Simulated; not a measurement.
# Ga16Sc8, r2SCAN: a self-consistent calculation at fixed positions

Program: an electronic-structure code (development build), plane waves with its own PAW datasets. The cell is disordered. It was generated, and needn't be a real material.

## Input

Lengths are in Å, energies in eV and positions fractional. Keys for the starting density, mixing and convergence are left out.

```yaml
crystal:
  lattice:
    - [8.20814, 0.041076, -0.276786]
    - [-0.6358, 7.350149, -1.143555]
    - [-0.069873, 1.359089, 7.290801]
  atoms:
    - { symbol: Ga, position: [0.430125, 0.415413, 0.415448] }
    - { symbol: Ga, position: [0.862382, 0.556672, 0.307446] }
    - { symbol: Ga, position: [0.214426, 0.526563, 0.596276] }
    - { symbol: Ga, position: [0.310747, 0.118701, 0.516102] }
    - { symbol: Ga, position: [0.264364, 0.289314, 0.82648] }
    - { symbol: Ga, position: [0.845928, 0.922293, 0.386408] }
    - { symbol: Ga, position: [0.616806, 0.688489, 0.406144] }
    - { symbol: Ga, position: [0.65758, 0.876559, 0.003167] }
    - { symbol: Ga, position: [0.080889, 0.998251, 0.698397] }
    - { symbol: Ga, position: [0.114992, 0.799043, 0.44647] }
    - { symbol: Ga, position: [0.830803, 0.691413, 0.670073] }
    - { symbol: Ga, position: [0.168009, 0.048286, 0.224645] }
    - { symbol: Ga, position: [0.041998, 0.489327, 0.861938] }
    - { symbol: Ga, position: [0.622997, 0.334613, 0.659727] }
    - { symbol: Ga, position: [0.43286, 0.919754, 0.299257] }
    - { symbol: Ga, position: [0.381335, 0.588858, 0.914115] }
    - { symbol: Sc, position: [0.590762, 0.963516, 0.640801] }
    - { symbol: Sc, position: [0.981642, 0.813516, 0.005078] }
    - { symbol: Sc, position: [0.180975, 0.540785, 0.204721] }
    - { symbol: Sc, position: [0.339399, 0.94961, 0.936923] }
    - { symbol: Sc, position: [0.703903, 0.515878, 0.974122] }
    - { symbol: Sc, position: [0.851198, 0.169466, 0.877392] }
    - { symbol: Sc, position: [0.004594, 0.257593, 0.44707] }
    - { symbol: Sc, position: [0.659639, 0.212632, 0.27443] }
kpoints:
  mp_grid: { grid: [3, 3, 3], shift: [0.5, 0.0, 0.5] }
magnetization:
  spin_polarized: false
scf:
  occupations: { method: fermi_dirac }
  lower_state_search: "off"
hamiltonian:
  pseudopotentials: { kind: paw }
  xc: r2scan
basis:
  ecutwfc: 500
```

## Result

- Free energy: -77769.8685 eV per cell, -3240.4112 eV per atom (its zero depends on the PAW datasets)
- Energy extrapolated to zero smearing: -77769.6086 eV per cell
- Valence electrons: 296
- k-points at the start of the run: 14
- Spin: not polarised

Electrons near each atom are the smooth valence density's integral over a sphere (radii in Å: Ga 1.40, Sc 1.40). The spheres may overlap, only waves up to 11 Å⁻¹ are summed, and the values aren't ionic charges.

| Atom | Electrons |
|---|---|
| Ga 1 | 12.37 |
| Ga 2 | 12.24 |
| Ga 3 | 12.33 |
| Ga 4 | 12.42 |
| Ga 5 | 12.20 |
| Ga 6 | 12.23 |
| Ga 7 | 12.32 |
| Ga 8 | 12.19 |
| Ga 9 | 12.37 |
| Ga 10 | 12.33 |
| Ga 11 | 12.08 |
| Ga 12 | 12.31 |
| Ga 13 | 12.31 |
| Ga 14 | 12.14 |
| Ga 15 | 12.29 |
| Ga 16 | 12.14 |
| Sc 17 | 9.57 |
| Sc 18 | 9.64 |
| Sc 19 | 9.55 |
| Sc 20 | 9.61 |
| Sc 21 | 9.60 |
| Sc 22 | 9.54 |
| Sc 23 | 9.60 |
| Sc 24 | 9.47 |

Long-wave Fourier components of the smooth valence density, as its integral over the cell times exp(-iG·r), in electrons:

| h k l | d, Å | Re | Im |
|---|---|---|---|
| 1 0 0 | 8.183 | 7.92 | -10.0 |
| 0 1 0 | 7.442 | 2.12 | 15.7 |
| 0 0 1 | 7.407 | -27.9 | 3.97 |
| 1 -1 0 | 5.720 | 16.7 | -11.2 |
| 1 0 -1 | 5.603 | -3.11 | -1.43 |
| 1 0 1 | 5.387 | 7.59 | 9.78 |
| 0 1 1 | 5.324 | 10.2 | -4.78 |
| 1 1 0 | 5.314 | -17.4 | 5.47 |
| 0 1 -1 | 5.179 | -20.1 | 19.4 |
| 1 -1 -1 | 4.638 | -7.73 | 8.75 |
| 1 -1 1 | 4.424 | -22.0 | 24.9 |
| 1 1 -1 | 4.330 | 11.3 | -7.11 |
| 1 1 1 | 4.306 | -12.5 | -9.61 |
| 2 0 0 | 4.092 | -18.0 | -12.8 |

This state isn't known to be the ground state.
